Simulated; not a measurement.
# Cr2O2Br2, r2SCAN: a self-consistent calculation at fixed positions

Program: an electronic-structure code (development build), plane waves with its own PAW datasets. The cell is a known structure type with other elements put in, at an estimated volume. It was generated, and needn't be a real material.

## Input

Lengths are in Å, energies in eV and positions fractional. Keys for the starting density, mixing and convergence are left out.

```yaml
crystal:
  lattice:
    - [3.71525339, 0.0, 0.0]
    - [0.0, 3.70499013, 0.0]
    - [0.0, 0.0, 7.87182099]
  atoms:
    - { symbol: Cr, position: [0.0, 0.5, 0.07] }
    - { symbol: Cr, position: [0.5, 0.0, 0.93] }
    - { symbol: O, position: [0.0, 0.0, 0.94] }
    - { symbol: O, position: [0.5, 0.5, 0.06] }
    - { symbol: Br, position: [0.0, 0.0, 0.3] }
    - { symbol: Br, position: [0.5, 0.5, 0.7] }
kpoints:
  mp_grid: { grid: [5, 5, 3], shift: [0.5, 0.0, 0.0] }
magnetization:
  spin_polarized: false
scf:
  occupations: { method: fermi_dirac, width: 0.104 }
  lower_state_search: "off"
hamiltonian:
  pseudopotentials: { kind: paw }
  xc: r2scan
basis:
  ecutwfc: 500
```

## Result

- Free energy: -13488.9199 eV per cell, -2248.1533 eV per atom (its zero depends on the PAW datasets)
- Energy extrapolated to zero smearing: -13488.7957 eV per cell
- Valence electrons: 54
- k-points at the start of the run: 18
- Spin: not polarised

Electrons near each atom are the smooth valence density's integral over a sphere (radii in Å: Cr 1.40, O 0.95, Br 1.40). The spheres may overlap, only waves up to 11 Å⁻¹ are summed, and the values aren't ionic charges.

| Atom | Electrons |
|---|---|
| Cr 1 | 13.97 |
| Cr 2 | 13.97 |
| O 3 | 5.79 |
| O 4 | 5.79 |
| Br 5 | 6.09 |
| Br 6 | 6.09 |

Long-wave Fourier components of the smooth valence density, as its integral over the cell times exp(-iG·r), in electrons:

| h k l | d, Å | Re | Im |
|---|---|---|---|
| 0 0 1 | 7.872 | 30.3 | 0.00 |
| 0 0 2 | 3.936 | 14.1 | 0.00 |
| 1 0 1 | 3.360 | 0.00 | -11.4 |
| 1 0 -1 | 3.360 | 0.00 | 11.4 |
| 0 1 1 | 3.352 | 0.00 | 5.35 |
| 0 1 -1 | 3.352 | 0.00 | -5.35 |
| 1 0 2 | 2.702 | 0.00 | -5.16 |
| 1 0 -2 | 2.702 | 0.00 | 5.16 |
| 0 1 2 | 2.698 | 0.00 | 21.6 |
| 0 1 -2 | 2.698 | 0.00 | -21.6 |
| 0 0 3 | 2.624 | 11.0 | 0.00 |
| 1 1 0 | 2.623 | -4.59 | 0.00 |
| 1 -1 0 | 2.623 | -4.59 | 0.00 |
| 1 1 1 | 2.489 | -8.62 | 0.00 |

This state isn't known to be the ground state.
